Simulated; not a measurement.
# InS4KLi2, a composed functional: a self-consistent calculation at fixed positions

Program: an electronic-structure code (development build), plane waves with its own PAW datasets. The cell is a known structure type with other elements put in, then strained and with its atoms displaced. It was generated, and needn't be a real material.

## Input

Lengths are in Å, energies in eV and positions fractional. Keys for the starting density, mixing and convergence are left out.

```yaml
crystal:
  lattice:
    - [-3.455251, 3.39437, 4.057465]
    - [3.359104, -3.355068, 3.943143]
    - [3.434331, 3.334148, -4.024293]
  atoms:
    - { symbol: In, position: [0.498619, 0.515685, 0.998598] }
    - { symbol: S, position: [0.133382, 0.512384, 0.997182] }
    - { symbol: S, position: [0.464516, 0.466102, 0.614481] }
    - { symbol: S, position: [0.528147, 0.13572, 0.991759] }
    - { symbol: S, position: [0.849474, 0.863313, 0.3814] }
    - { symbol: K, position: [0.98918, 0.983187, 0.992804] }
    - { symbol: Li, position: [0.751225, 0.258003, 0.499582] }
    - { symbol: Li, position: [0.24816, 0.75865, 0.493957] }
kpoints:
  mp_grid: { grid: [4, 4, 4], shift: [0.0, 0.0, 0.0] }
magnetization:
  spin_polarized: false
scf:
  occupations: { method: tetrahedron }
  lower_state_search: "off"
hamiltonian:
  pseudopotentials: { kind: paw }
  xc:
    exchange: { pbe: { weight: 1.0, kappa: 0.462, mu: 0.1188 } }
    correlation: pbe
basis:
  ecutwfc: 420
```

## Result

- Free energy: -10944.7104 eV per cell, -1368.0888 eV per atom (its zero depends on the PAW datasets)
- Valence electrons: 52
- k-points at the start of the run: 36
- Spin: not polarised

Electrons near each atom are the smooth valence density's integral over a sphere (radii in Å: In 1.40, S 1.32, K 1.40, Li 1.40). The spheres may overlap, only waves up to 11 Å⁻¹ are summed, and the values aren't ionic charges.

| Atom | Electrons |
|---|---|
| In 1 | 12.10 |
| S 2 | 5.27 |
| S 3 | 5.33 |
| S 4 | 5.21 |
| S 5 | 5.33 |
| K 6 | 7.85 |
| Li 7 | 2.66 |
| Li 8 | 2.64 |

Long-wave Fourier components of the smooth valence density, as its integral over the cell times exp(-iG·r), in electrons:

| h k l | d, Å | Re | Im |
|---|---|---|---|
| 1 0 -1 | 5.239 | -6.59 | 0.55 |
| 1 0 0 | 5.174 | -6.55 | 0.50 |
| 0 1 -1 | 5.124 | -6.93 | 1.54 |
| 0 1 0 | 5.117 | -6.33 | 1.16 |
| 1 -1 0 | 4.794 | 14.5 | 1.30 |
| 0 0 1 | 4.766 | 14.6 | 0.53 |
| 1 1 -1 | 3.999 | 3.59 | -0.20 |
| 1 -1 -1 | 3.396 | 7.96 | 0.68 |
| 1 -1 1 | 3.364 | 8.41 | 1.02 |
| 2 0 -1 | 3.108 | 16.6 | -8.47 |
| 1 1 -2 | 3.079 | 15.5 | 7.44 |
| 1 1 0 | 3.049 | 15.1 | 8.21 |
| 0 2 -1 | 3.036 | 15.7 | -8.97 |
| 2 -1 -1 | 2.865 | -0.96 | 3.91 |

This state isn't known to be the ground state.
